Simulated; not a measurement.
# Mn2As2, PBE: a self-consistent calculation at fixed positions

Program: an electronic-structure code (development build), plane waves with its own PAW datasets. The cell is a known structure type with other elements put in, at an estimated volume. It was generated, and needn't be a real material.

## Input

Lengths are in Å, energies in eV and positions fractional. Keys for the starting density, mixing and convergence are left out.

```yaml
crystal:
  lattice:
    - [2.64362219, 2.64362219, 0.0]
    - [-2.64362219, 2.64362219, 0.0]
    - [0.0, 0.0, 5.28724437]
  atoms:
    - { symbol: Mn, position: [0.0, 0.0, 0.0], spin: 4.0 }
    - { symbol: Mn, position: [0.5, 0.5, 0.5], spin: 4.0 }
    - { symbol: As, position: [0.0, 0.0, 0.5] }
    - { symbol: As, position: [0.5, 0.5, 0.0] }
kpoints:
  mp_grid: { grid: [5, 5, 4], shift: [0.5, 0.5, 0.5] }
magnetization:
  spin_polarized: true
scf:
  occupations: { method: fermi_dirac, width: 0.0607 }
hamiltonian:
  pseudopotentials: { kind: paw }
  xc: pbe
basis:
  ecutwfc: 420
```

## Result

- Free energy: -17510.1890 eV per cell, -4377.5473 eV per atom (its zero depends on the PAW datasets)
- Energy extrapolated to zero smearing: -17510.1750 eV per cell
- Valence electrons: 60
- k-points at the start of the run: 12
- Spin: collinear
- Total spin moment of the cell: about 7.7 μB

Electrons near each atom are the smooth valence density's integral over a sphere (radii in Å: Mn 1.40, As 1.40). The spheres may overlap, only waves up to 11 Å⁻¹ are summed, and the values aren't ionic charges. The spin moments are the program's own, from other spheres that don't overlap.

| Atom | Electrons | Spin moment, μB |
|---|---|---|
| Mn 1 | 14.14 | 3.76 |
| Mn 2 | 14.14 | 3.76 |
| As 3 | 14.15 | -0.11 |
| As 4 | 14.15 | -0.11 |

Long-wave Fourier components of the smooth valence density, as its integral over the cell times exp(-iG·r), in electrons:

| h k l | d, Å | Re | Im |
|---|---|---|---|
| 0 1 1 | 3.053 | 0.52 | 0.00 |
| 0 1 -1 | 3.053 | 0.52 | 0.00 |
| 1 0 1 | 3.053 | 0.52 | 0.00 |
| 1 0 -1 | 3.053 | 0.52 | 0.00 |
| 1 1 0 | 2.644 | 37.3 | 0.00 |
| 1 -1 0 | 2.644 | 37.3 | 0.00 |
| 0 0 2 | 2.644 | 37.3 | 0.00 |
| 0 2 0 | 1.869 | 27.3 | 0.00 |
| 2 0 0 | 1.869 | 27.3 | 0.00 |
| 1 1 2 | 1.869 | 27.3 | 0.00 |
| 1 1 -2 | 1.869 | 27.3 | 0.00 |
| 1 -1 2 | 1.869 | 27.3 | 0.00 |
| 1 -1 -2 | 1.869 | 27.3 | 0.00 |
| 1 2 1 | 1.594 | 0.56 | 0.00 |

This state isn't known to be the ground state.
